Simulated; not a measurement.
# Ca2Mo2O8, r2SCAN: a self-consistent calculation at fixed positions

Program: an electronic-structure code (development build), plane waves with its own PAW datasets. The cell is strained, with displaced atoms. It was generated, and needn't be a real material.

## Input

Lengths are in Å, energies in eV and positions fractional. Keys for the starting density, mixing and convergence are left out.

```yaml
crystal:
  lattice:
    - [-2.54394861, 5.36661491, 2.55525115]
    - [2.43543751, -5.37017037, 2.53897389]
    - [2.53919356, 5.36794738, -2.56282642]
  atoms:
    - { symbol: Ca, position: [0.62185676, 0.26619197, 0.86798618] }
    - { symbol: Ca, position: [0.39322984, 0.76439075, 0.15019289] }
    - { symbol: Mo, position: [0.1207686, 0.24446653, 0.37066394] }
    - { symbol: Mo, position: [0.87596806, 0.75564616, 0.63669078] }
    - { symbol: O, position: [0.16930461, 0.10966647, 0.86689197] }
    - { symbol: O, position: [0.75659783, 0.38809983, 0.55655669] }
    - { symbol: O, position: [0.81390054, 0.86678251, 0.11527661] }
    - { symbol: O, position: [0.24750047, 0.61083609, 0.43962856] }
    - { symbol: O, position: [0.05287697, 0.33362646, 0.71774169] }
    - { symbol: O, position: [0.3923436, 0.17601763, 0.21338629] }
    - { symbol: O, position: [0.94628261, 0.67654449, 0.28579956] }
    - { symbol: O, position: [0.62560777, 0.84749416, 0.78987129] }
kpoints:
  mp_grid: { grid: [4, 5, 4], shift: [0.0, 0.0, 0.5] }
magnetization:
  spin_polarized: false
scf:
  occupations: { method: fermi_dirac, width: 0.0166 }
  lower_state_search: "off"
hamiltonian:
  pseudopotentials: { kind: paw }
  xc: r2scan
basis:
  ecutwfc: 500
```

## Result

- Free energy: -18134.7059 eV per cell, -1511.2255 eV per atom (its zero depends on the PAW datasets)
- Energy extrapolated to zero smearing: -18134.7059 eV per cell
- Valence electrons: 96
- k-points at the start of the run: 40
- Spin: not polarised

Electrons near each atom are the smooth valence density's integral over a sphere (radii in Å: Ca 1.40, Mo 1.40, O 0.95). The spheres may overlap, only waves up to 11 Å⁻¹ are summed, and the values aren't ionic charges.

| Atom | Electrons |
|---|---|
| Ca 1 | 8.66 |
| Ca 2 | 8.63 |
| Mo 3 | 15.06 |
| Mo 4 | 15.64 |
| O 5 | 6.15 |
| O 6 | 6.12 |
| O 7 | 5.99 |
| O 8 | 6.07 |
| O 9 | 5.77 |
| O 10 | 5.77 |
| O 11 | 5.76 |
| O 12 | 5.80 |

Long-wave Fourier components of the smooth valence density, as its integral over the cell times exp(-iG·r), in electrons:

| h k l | d, Å | Re | Im |
|---|---|---|---|
| 1 -1 1 | 5.367 | 2.65 | -0.04 |
| 0 1 -1 | 4.604 | 10.8 | 0.26 |
| 1 0 0 | 4.599 | 10.9 | 1.47 |
| 1 -1 0 | 4.514 | 8.28 | -0.47 |
| 0 0 1 | 4.511 | -6.39 | 0.06 |
| 1 0 -1 | 3.606 | 0.65 | -0.32 |
| 0 1 0 | 3.513 | 0.47 | 0.34 |
| 0 1 -2 | 2.994 | -26.6 | -0.69 |
| 2 -1 0 | 2.993 | 27.9 | 0.50 |
| 1 -2 1 | 2.941 | 26.1 | 1.05 |
| 1 0 1 | 2.937 | -26.9 | 2.73 |
| 1 -2 2 | 2.930 | -5.22 | 0.03 |
| 2 -1 1 | 2.926 | -6.58 | 0.02 |
| 2 -2 1 | 2.906 | 6.86 | -0.10 |

This state isn't known to be the ground state.
